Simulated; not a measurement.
# Tm2Ga6, PBE: a self-consistent calculation at fixed positions

Program: an electronic-structure code (development build), plane waves with its own PAW datasets. The cell is disordered. It was generated, and needn't be a real material.

## Input

Lengths are in Å, energies in eV and positions fractional. Keys for the starting density, mixing and convergence are left out.

```yaml
crystal:
  lattice:
    - [4.688707, 0.625952, -0.436448]
    - [0.238898, 5.546086, -0.558154]
    - [-0.767875, 0.842046, 5.886689]
  atoms:
    - { symbol: Tm, position: [0.560456, 0.182211, 0.794391] }
    - { symbol: Tm, position: [0.052829, 0.463363, 0.04488] }
    - { symbol: Ga, position: [0.327146, 0.683049, 0.511793] }
    - { symbol: Ga, position: [0.527775, 0.71081, 0.159271] }
    - { symbol: Ga, position: [0.113343, 0.117835, 0.422846] }
    - { symbol: Ga, position: [0.801468, 0.802613, 0.51974] }
    - { symbol: Ga, position: [0.137202, 0.904226, 0.844317] }
    - { symbol: Ga, position: [0.582519, 0.205859, 0.321881] }
kpoints:
  mp_grid: { grid: [4, 4, 3], shift: [0.0, 0.5, 0.5] }
magnetization:
  spin_polarized: false
scf:
  occupations: { method: fermi_dirac }
  lower_state_search: "off"
hamiltonian:
  pseudopotentials: { kind: paw }
  xc: pbe
basis:
  ecutwfc: 420
```

## Result

- Free energy: -48520.5500 eV per cell, -6065.0687 eV per atom (its zero depends on the PAW datasets)
- Energy extrapolated to zero smearing: -48520.1898 eV per cell
- Valence electrons: 124
- k-points at the start of the run: 24
- Spin: not polarised

Electrons near each atom are the smooth valence density's integral over a sphere (radii in Å: Tm 1.40, Ga 1.40). The spheres may overlap, only waves up to 11 Å⁻¹ are summed, and the values aren't ionic charges.

| Atom | Electrons |
|---|---|
| Tm 1 | 21.01 |
| Tm 2 | 20.99 |
| Ga 3 | 12.35 |
| Ga 4 | 12.25 |
| Ga 5 | 12.28 |
| Ga 6 | 12.43 |
| Ga 7 | 12.34 |
| Ga 8 | 12.26 |

Long-wave Fourier components of the smooth valence density, as its integral over the cell times exp(-iG·r), in electrons:

| h k l | d, Å | Re | Im |
|---|---|---|---|
| 0 0 1 | 5.861 | -0.54 | 0.17 |
| 0 1 0 | 5.470 | 6.07 | -2.69 |
| 1 0 0 | 4.568 | -6.16 | -6.60 |
| 0 1 1 | 4.157 | -14.7 | 7.14 |
| 1 0 -1 | 4.033 | 7.76 | -1.92 |
| 1 1 0 | 3.897 | -2.21 | 12.2 |
| 0 1 -1 | 3.858 | -22.3 | -23.4 |
| 1 1 -1 | 3.449 | 3.78 | -9.46 |
| 1 0 1 | 3.286 | 8.72 | -5.77 |
| 1 -1 0 | 3.214 | -14.4 | -2.20 |
| 1 -1 -1 | 3.076 | -43.7 | 7.12 |
| 1 1 1 | 3.074 | -31.5 | 6.73 |
| 0 0 2 | 2.930 | 9.90 | 10.8 |
| 1 0 -2 | 2.739 | 28.0 | -9.95 |

This state isn't known to be the ground state.
